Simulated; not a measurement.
# Ba2SrTeO6, PBE: a self-consistent calculation at fixed positions

Program: an electronic-structure code (development build), plane waves with its own PAW datasets. The cell is a known structure type with other elements put in, then strained and with its atoms displaced. It was generated, and needn't be a real material.

## Input

Lengths are in Å, energies in eV and positions fractional. Keys for the starting density, mixing and convergence are left out.

```yaml
crystal:
  lattice:
    - [0.001269, 4.238281, 4.14412]
    - [4.455901, -0.093277, 4.238666]
    - [4.446104, 4.32303, -0.08348]
  atoms:
    - { symbol: Ba, position: [0.26895, 0.25779, 0.234622] }
    - { symbol: Ba, position: [0.739565, 0.738673, 0.762279] }
    - { symbol: Sr, position: [0.993962, 0.985237, 0.01387] }
    - { symbol: Te, position: [0.502595, 0.5165, 0.485244] }
    - { symbol: O, position: [0.72378, 0.283804, 0.262108] }
    - { symbol: O, position: [0.280933, 0.737931, 0.241958] }
    - { symbol: O, position: [0.277873, 0.720948, 0.713477] }
    - { symbol: O, position: [0.73615, 0.266928, 0.726253] }
    - { symbol: O, position: [0.267777, 0.274196, 0.722697] }
    - { symbol: O, position: [0.723909, 0.745427, 0.254703] }
kpoints:
  mp_grid: { grid: [4, 4, 4], shift: [0.5, 0.5, 0.0] }
magnetization:
  spin_polarized: false
scf:
  occupations: { method: fermi_dirac }
  lower_state_search: "off"
hamiltonian:
  pseudopotentials: { kind: paw }
  xc: pbe
basis:
  ecutwfc: 420
```

## Result

- Free energy: -25835.2461 eV per cell, -2583.5246 eV per atom (its zero depends on the PAW datasets)
- Energy extrapolated to zero smearing: -25835.2461 eV per cell
- Valence electrons: 82
- k-points at the start of the run: 32
- Spin: not polarised

Electrons near each atom are the smooth valence density's integral over a sphere (radii in Å: Ba 1.40, Sr 1.40, Te 1.40, O 0.95). The spheres may overlap, only waves up to 11 Å⁻¹ are summed, and the values aren't ionic charges.

| Atom | Electrons |
|---|---|
| Ba 1 | 7.32 |
| Ba 2 | 7.32 |
| Sr 3 | 8.38 |
| Te 4 | 14.90 |
| O 5 | 5.65 |
| O 6 | 5.69 |
| O 7 | 5.70 |
| O 8 | 5.64 |
| O 9 | 5.65 |
| O 10 | 5.76 |

Long-wave Fourier components of the smooth valence density, as its integral over the cell times exp(-iG·r), in electrons:

| h k l | d, Å | Re | Im |
|---|---|---|---|
| 0 1 0 | 5.083 | -10.2 | 1.97 |
| 0 0 1 | 5.068 | -7.46 | -1.99 |
| 1 1 1 | 4.934 | -8.87 | 0.39 |
| 1 0 0 | 4.932 | -11.3 | 0.54 |
| 0 1 1 | 4.450 | 18.4 | 0.06 |
| 1 0 1 | 4.324 | 17.7 | 2.08 |
| 1 1 0 | 4.230 | 17.8 | -0.94 |
| 1 -1 0 | 3.104 | 13.0 | 1.35 |
| 1 1 2 | 3.099 | 12.8 | -0.97 |
| 0 1 -1 | 3.089 | 12.1 | 0.49 |
| 1 2 1 | 3.070 | 12.7 | -0.48 |
| 1 0 -1 | 3.062 | 12.4 | -0.94 |
| 2 1 1 | 2.963 | 11.8 | -0.11 |
| 0 2 1 | 2.678 | -1.39 | 1.57 |

This state isn't known to be the ground state.
